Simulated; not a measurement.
# WBa2ZnO6, a composed functional: a self-consistent calculation at fixed positions

Program: an electronic-structure code (development build), plane waves with its own PAW datasets. The cell is strained, with displaced atoms. It was generated, and needn't be a real material.

## Input

Lengths are in Å, energies in eV and positions fractional. Keys for the starting density, mixing and convergence are left out.

```yaml
crystal:
  lattice:
    - [0.080266, 4.197596, 4.066063]
    - [4.023438, 0.127093, 4.019236]
    - [4.131585, 4.258916, 0.018946]
  atoms:
    - { symbol: W, position: [0.999792, 0.004035, 0.994235] }
    - { symbol: Ba, position: [0.236159, 0.246509, 0.264556] }
    - { symbol: Ba, position: [0.761166, 0.738214, 0.764341] }
    - { symbol: Zn, position: [0.492941, 0.518865, 0.494298] }
    - { symbol: O, position: [0.776715, 0.217674, 0.234292] }
    - { symbol: O, position: [0.227368, 0.774874, 0.222227] }
    - { symbol: O, position: [0.216119, 0.782144, 0.768897] }
    - { symbol: O, position: [0.783584, 0.204432, 0.787835] }
    - { symbol: O, position: [0.226263, 0.220765, 0.776393] }
    - { symbol: O, position: [0.795138, 0.776667, 0.223758] }
kpoints:
  mp_grid: { grid: [4, 4, 4], shift: [0.0, 0.5, 0.5] }
magnetization:
  spin_polarized: false
scf:
  occupations: { method: fermi_dirac }
  lower_state_search: "off"
hamiltonian:
  pseudopotentials: { kind: paw }
  xc:
    exchange: { pbe: { weight: 1.0, kappa: 0.867, mu: 0.1925 } }
    correlation: pbesol
basis:
  ecutwfc: 420
```

## Result

- Free energy: -28952.0072 eV per cell, -2895.2007 eV per atom (its zero depends on the PAW datasets)
- Energy extrapolated to zero smearing: -28952.0072 eV per cell
- Valence electrons: 82
- k-points at the start of the run: 32
- Spin: not polarised

Electrons near each atom are the smooth valence density's integral over a sphere (radii in Å: W 1.40, Ba 1.40, Zn 1.40, O 0.95). The spheres may overlap, only waves up to 11 Å⁻¹ are summed, and the values aren't ionic charges.

| Atom | Electrons |
|---|---|
| W 1 | 15.07 |
| Ba 2 | 7.39 |
| Ba 3 | 7.40 |
| Zn 4 | 11.02 |
| O 5 | 5.79 |
| O 6 | 5.76 |
| O 7 | 5.83 |
| O 8 | 5.85 |
| O 9 | 5.83 |
| O 10 | 5.88 |

Long-wave Fourier components of the smooth valence density, as its integral over the cell times exp(-iG·r), in electrons:

| h k l | d, Å | Re | Im |
|---|---|---|---|
| 1 1 1 | 4.792 | 5.11 | 0.33 |
| 0 0 1 | 4.764 | 5.42 | -0.12 |
| 1 0 0 | 4.671 | 7.41 | -0.64 |
| 0 1 0 | 4.600 | 6.29 | 1.09 |
| 1 0 1 | 4.161 | 19.4 | 2.10 |
| 0 1 1 | 4.034 | 19.1 | 0.29 |
| 1 1 0 | 4.033 | 19.5 | -0.40 |
| 1 1 2 | 2.965 | 13.8 | -0.81 |
| 2 1 1 | 2.920 | 14.1 | 1.63 |
| 0 1 -1 | 2.873 | 13.6 | -1.58 |
| 1 0 -1 | 2.863 | 13.4 | 0.70 |
| 1 2 1 | 2.841 | 13.3 | -0.42 |
| 1 -1 0 | 2.832 | 13.4 | 1.23 |
| 2 1 2 | 2.537 | -2.85 | -0.05 |

This state isn't known to be the ground state.
